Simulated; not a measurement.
# Na2Ge2Al2, LDA: a self-consistent calculation at fixed positions

Program: an electronic-structure code (development build), plane waves with its own PAW datasets. The cell is disordered. It was generated, and needn't be a real material.

## Input

Lengths are in Å, energies in eV and positions fractional. Keys for the starting density, mixing and convergence are left out.

```yaml
crystal:
  lattice:
    - [4.764518, 1.700092, 0.23552]
    - [-0.333198, 5.173983, 0.441368]
    - [-0.415863, -0.666612, 5.094687]
  atoms:
    - { symbol: Na, position: [0.667807, 0.077912, 0.79601] }
    - { symbol: Na, position: [0.07221, 0.341891, 0.537948] }
    - { symbol: Ge, position: [0.771787, 0.829821, 0.290802] }
    - { symbol: Ge, position: [0.201453, 0.030874, 0.064125] }
    - { symbol: Al, position: [0.344922, 0.512233, 0.107726] }
    - { symbol: Al, position: [0.494715, 0.620698, 0.587362] }
kpoints:
  mp_grid: { grid: [4, 4, 4], shift: [0.5, 0.0, 0.0] }
magnetization:
  spin_polarized: false
scf:
  occupations: { method: fermi_dirac, width: 0.0275 }
  lower_state_search: "off"
hamiltonian:
  pseudopotentials: { kind: paw }
  xc: lda
basis:
  ecutwfc: 420
```

## Result

- Free energy: -12388.7564 eV per cell, -2064.7927 eV per atom (its zero depends on the PAW datasets)
- Energy extrapolated to zero smearing: -12388.7536 eV per cell
- Valence electrons: 52
- k-points at the start of the run: 32
- Spin: not polarised

Electrons near each atom are the smooth valence density's integral over a sphere (radii in Å: Na 1.40, Ge 1.40, Al 1.40). The spheres may overlap, only waves up to 11 Å⁻¹ are summed, and the values aren't ionic charges.

| Atom | Electrons |
|---|---|
| Na 1 | 8.46 |
| Na 2 | 8.40 |
| Ge 3 | 12.74 |
| Ge 4 | 12.78 |
| Al 5 | 1.97 |
| Al 6 | 1.94 |

Long-wave Fourier components of the smooth valence density, as the integral over the cell of the density times exp(-iG·r), in electrons:

| h k l | d, Å | Re | Im |
|---|---|---|---|
| 0 0 1 | 5.140 | 2.55 | -7.27 |
| 0 1 0 | 4.998 | 17.3 | -0.74 |
| 1 0 0 | 4.855 | 5.82 | 2.42 |
| 1 1 0 | 4.091 | -12.7 | -0.70 |
| 1 0 -1 | 3.650 | -4.83 | -3.12 |
| 0 1 -1 | 3.620 | 1.22 | 3.78 |
| 0 1 1 | 3.548 | 26.1 | -3.52 |
| 1 0 1 | 3.420 | -3.63 | -12.1 |
| 1 1 -1 | 3.318 | 12.0 | -10.6 |
| 1 1 1 | 3.095 | 5.09 | 1.07 |
| 1 -1 0 | 3.084 | 8.09 | 5.98 |
| 1 -1 -1 | 2.679 | 5.56 | 1.82 |
| 1 -1 1 | 2.611 | -3.64 | -27.9 |
| 0 0 2 | 2.570 | -1.11 | -1.65 |

This state isn't known to be the ground state.
